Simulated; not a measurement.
# Au2Si2Pr, a composed functional: a self-consistent calculation at fixed positions

Program: an electronic-structure code (development build), plane waves with its own PAW datasets. The cell is a known structure type with other elements put in, then strained and with its atoms displaced. It was generated, and needn't be a real material.

## Input

Lengths are in Å, energies in eV and positions fractional. Keys for the starting density, mixing and convergence are left out.

```yaml
crystal:
  lattice:
    - [-0.013801, 4.350297, -0.005302]
    - [4.332841, -0.013801, -3.5e-05]
    - [2.159561, 2.174543, -5.129347]
  atoms:
    - { symbol: Au, position: [0.747528, 0.20491, 0.498147] }
    - { symbol: Au, position: [0.221396, 0.733104, 0.508863] }
    - { symbol: Si, position: [0.368824, 0.405706, 0.227521] }
    - { symbol: Si, position: [0.621708, 0.63234, 0.706669] }
    - { symbol: Pr, position: [0.052784, 0.039556, 0.96652] }
kpoints:
  mp_grid: { grid: [5, 5, 4], shift: [0.0, 0.5, 0.5] }
magnetization:
  spin_polarized: false
scf:
  occupations: { method: fermi_dirac }
  lower_state_search: "off"
hamiltonian:
  pseudopotentials: { kind: paw }
  xc: { exchange: { slater: 0.54, rpw86: 0.46 }, correlation: pbe }
basis:
  ecutwfc: 420
```

## Result

- Free energy: -34031.2566 eV per cell, -6806.2513 eV per atom (its zero depends on the PAW datasets)
- Energy extrapolated to zero smearing: -34031.0260 eV per cell
- Valence electrons: 59
- k-points at the start of the run: 50
- Spin: not polarised

Electrons near each atom are the smooth valence density's integral over a sphere (radii in Å: Au 1.40, Si 1.40, Pr 1.40). The spheres may overlap, only waves up to 11 Å⁻¹ are summed, and the values aren't ionic charges.

| Atom | Electrons |
|---|---|
| Au 1 | 18.13 |
| Au 2 | 18.13 |
| Si 3 | 3.36 |
| Si 4 | 3.83 |
| Pr 5 | 10.38 |

Long-wave Fourier components of the smooth valence density, as its integral over the cell times exp(-iG·r), in electrons:

| h k l | d, Å | Re | Im |
|---|---|---|---|
| 0 0 1 | 5.127 | -22.9 | 2.62 |
| 1 0 1 | 4.008 | 3.81 | -1.69 |
| 1 0 0 | 4.001 | 6.92 | -2.43 |
| 0 1 1 | 3.991 | 1.98 | -1.11 |
| 0 1 0 | 3.991 | 7.05 | -1.10 |
| 1 -1 0 | 3.080 | -15.5 | 2.18 |
| 1 1 1 | 3.060 | -15.4 | -8.19 |
| 1 0 2 | 2.691 | 5.98 | 0.92 |
| 1 0 -1 | 2.684 | 2.63 | -2.89 |
| 0 1 2 | 2.683 | 8.92 | 1.64 |
| 0 1 -1 | 2.683 | 3.96 | -2.63 |
| 1 -1 1 | 2.642 | 24.7 | -1.87 |
| 1 -1 -1 | 2.638 | 24.2 | -2.84 |
| 1 1 2 | 2.630 | 23.9 | 4.25 |

This state isn't known to be the ground state.
